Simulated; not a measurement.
# O4Ag2Ga2, r2SCAN: a self-consistent calculation at fixed positions

Program: an electronic-structure code (development build), plane waves with its own PAW datasets. The cell is strained, with displaced atoms. It was generated, and needn't be a real material.

## Input

Lengths are in Å, energies in eV and positions fractional. Keys for the starting density, mixing and convergence are left out.

```yaml
crystal:
  lattice:
    - [3.052359, 0.000901, -0.045591]
    - [-1.525399, 2.616368, -0.01132]
    - [-0.186075, -0.160781, 12.680355]
  atoms:
    - { symbol: O, position: [0.339262, 0.679993, 0.083055] }
    - { symbol: O, position: [0.64205, 0.30455, 0.5763] }
    - { symbol: O, position: [0.370532, 0.690863, 0.418235] }
    - { symbol: O, position: [0.627718, 0.339991, 0.923242] }
    - { symbol: Ag, position: [0.32718, 0.653229, 0.262082] }
    - { symbol: Ag, position: [0.702513, 0.336174, 0.735194] }
    - { symbol: Ga, position: [0.957076, 0.979398, 0.99913] }
    - { symbol: Ga, position: [0.978318, 0.968147, 0.506627] }
kpoints:
  mp_grid: { grid: [7, 7, 2], shift: [0.5, 0.5, 0.5] }
magnetization:
  spin_polarized: false
scf:
  occupations: { method: fermi_dirac, width: 0.0416 }
  lower_state_search: "off"
hamiltonian:
  pseudopotentials: { kind: paw }
  xc: r2scan
basis:
  ecutwfc: 500
```

## Result

- Free energy: -25062.6981 eV per cell, -3132.8373 eV per atom (its zero depends on the PAW datasets)
- Energy extrapolated to zero smearing: -25062.6981 eV per cell
- Valence electrons: 88
- k-points at the start of the run: 49
- Spin: not polarised

Electrons near each atom are the smooth valence density's integral over a sphere (radii in Å: O 0.95, Ag 1.40, Ga 1.40). The spheres may overlap, only waves up to 11 Å⁻¹ are summed, and the values aren't ionic charges.

| Atom | Electrons |
|---|---|
| O 1 | 5.70 |
| O 2 | 5.81 |
| O 3 | 5.76 |
| O 4 | 5.71 |
| Ag 5 | 18.13 |
| Ag 6 | 18.07 |
| Ga 7 | 12.69 |
| Ga 8 | 12.79 |

Long-wave Fourier components of the smooth valence density, as the integral over the cell of the density times exp(-iG·r), in electrons:

| h k l | d, Å | Re | Im |
|---|---|---|---|
| 0 0 1 | 12.673 | -3.09 | 0.14 |
| 0 0 2 | 6.337 | 1.79 | -1.40 |
| 0 0 3 | 4.224 | 7.53 | 1.52 |
| 0 0 4 | 3.168 | 35.4 | -0.39 |
| 1 0 0 | 2.636 | -2.73 | 3.88 |
| 1 -1 0 | 2.636 | -3.23 | 1.92 |
| 0 1 0 | 2.616 | -2.58 | 2.51 |
| 1 0 -1 | 2.601 | 27.4 | -2.07 |
| 1 -1 -1 | 2.587 | -23.4 | 2.46 |
| 0 1 -1 | 2.575 | -25.3 | -1.07 |
| 1 -1 1 | 2.574 | 26.7 | -0.33 |
| 1 0 1 | 2.561 | -25.4 | 2.45 |
| 0 1 1 | 2.549 | 25.5 | 0.80 |
| 0 0 5 | 2.535 | -9.17 | 2.64 |

This state isn't known to be the ground state.
